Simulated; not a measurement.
# PdC2N2S2, PBE with spin-orbit coupling: a self-consistent calculation at fixed positions

Program: an electronic-structure code (development build), plane waves with its own PAW datasets. The cell is a known structure type with other elements put in, then strained and with its atoms displaced. It was generated, and needn't be a real material.

## Input

Lengths are in Å, energies in eV and positions fractional. Keys for the starting density, mixing and convergence are left out.

```yaml
crystal:
  lattice:
    - [-0.010488, 3.824511, 0.001253]
    - [5.446913, -1.927172, 0.010153]
    - [1.718939, -0.006741, -6.103723]
  atoms:
    - { symbol: Pd, position: [0.985813, 0.995669, 0.99669] }
    - { symbol: C, position: [0.777635, 0.531384, 0.777539] }
    - { symbol: C, position: [0.243421, 0.464941, 0.222695] }
    - { symbol: "N", position: [0.872081, 0.725331, 0.832279] }
    - { symbol: "N", position: [0.133073, 0.271949, 0.175147] }
    - { symbol: S, position: [0.624395, 0.242962, 0.733735] }
    - { symbol: S, position: [0.377285, 0.754487, 0.269892] }
kpoints:
  mp_grid: { grid: [5, 4, 3], shift: [0.5, 0.0, 0.0] }
magnetization:
  noncollinear: true
  spin_orbit: true
scf:
  occupations: { method: cold, width: 0.0944 }
hamiltonian:
  pseudopotentials: { kind: paw_fr }
  xc: pbe
basis:
  ecutwfc: 420
```

## Result

- Free energy: -10046.3940 eV per cell, -1435.1991 eV per atom (its zero depends on the PAW datasets)
- Energy extrapolated to zero smearing: -10046.3950 eV per cell
- Valence electrons: 48
- k-points at the start of the run: 31
- Spin: spinor wavefunctions, with every site's spin moment under 0.01 μB

Electrons near each atom are the smooth valence density's integral over a sphere (radii in Å: Pd 1.40, C 1.06, N 1.02, S 1.32). The spheres may overlap, only waves up to 11 Å⁻¹ are summed, and the values aren't ionic charges.

| Atom | Electrons |
|---|---|
| Pd 1 | 17.24 |
| C 2 | 4.71 |
| C 3 | 4.79 |
| N 4 | 5.29 |
| N 5 | 5.32 |
| S 6 | 5.56 |
| S 7 | 5.53 |

Long-wave Fourier components of the smooth valence density, as its integral over the cell times exp(-iG·r), in electrons:

| h k l | d, Å | Re | Im |
|---|---|---|---|
| 0 0 1 | 6.107 | 20.3 | 0.24 |
| 0 1 0 | 5.241 | 8.03 | 0.34 |
| 0 1 1 | 4.642 | 12.8 | 0.77 |
| 1 -1 0 | 3.599 | 13.5 | 0.72 |
| 1 0 0 | 3.587 | 14.0 | 1.07 |
| 0 1 -1 | 3.535 | 12.6 | 0.15 |
| 1 -1 -1 | 3.235 | 1.36 | 0.86 |
| 1 0 1 | 3.224 | 1.75 | 1.77 |
| 0 0 2 | 3.054 | -1.27 | 0.78 |
| 0 1 2 | 3.015 | 9.14 | 1.06 |
| 1 -1 1 | 2.982 | 26.1 | 0.20 |
| 1 0 -1 | 2.976 | 26.1 | 0.57 |
| 0 2 1 | 2.684 | 12.4 | 0.88 |
| 0 2 0 | 2.620 | 3.89 | 0.49 |

A later search on this cell and these settings reached a state 2.3 meV per atom lower, so the state above isn't the ground state.
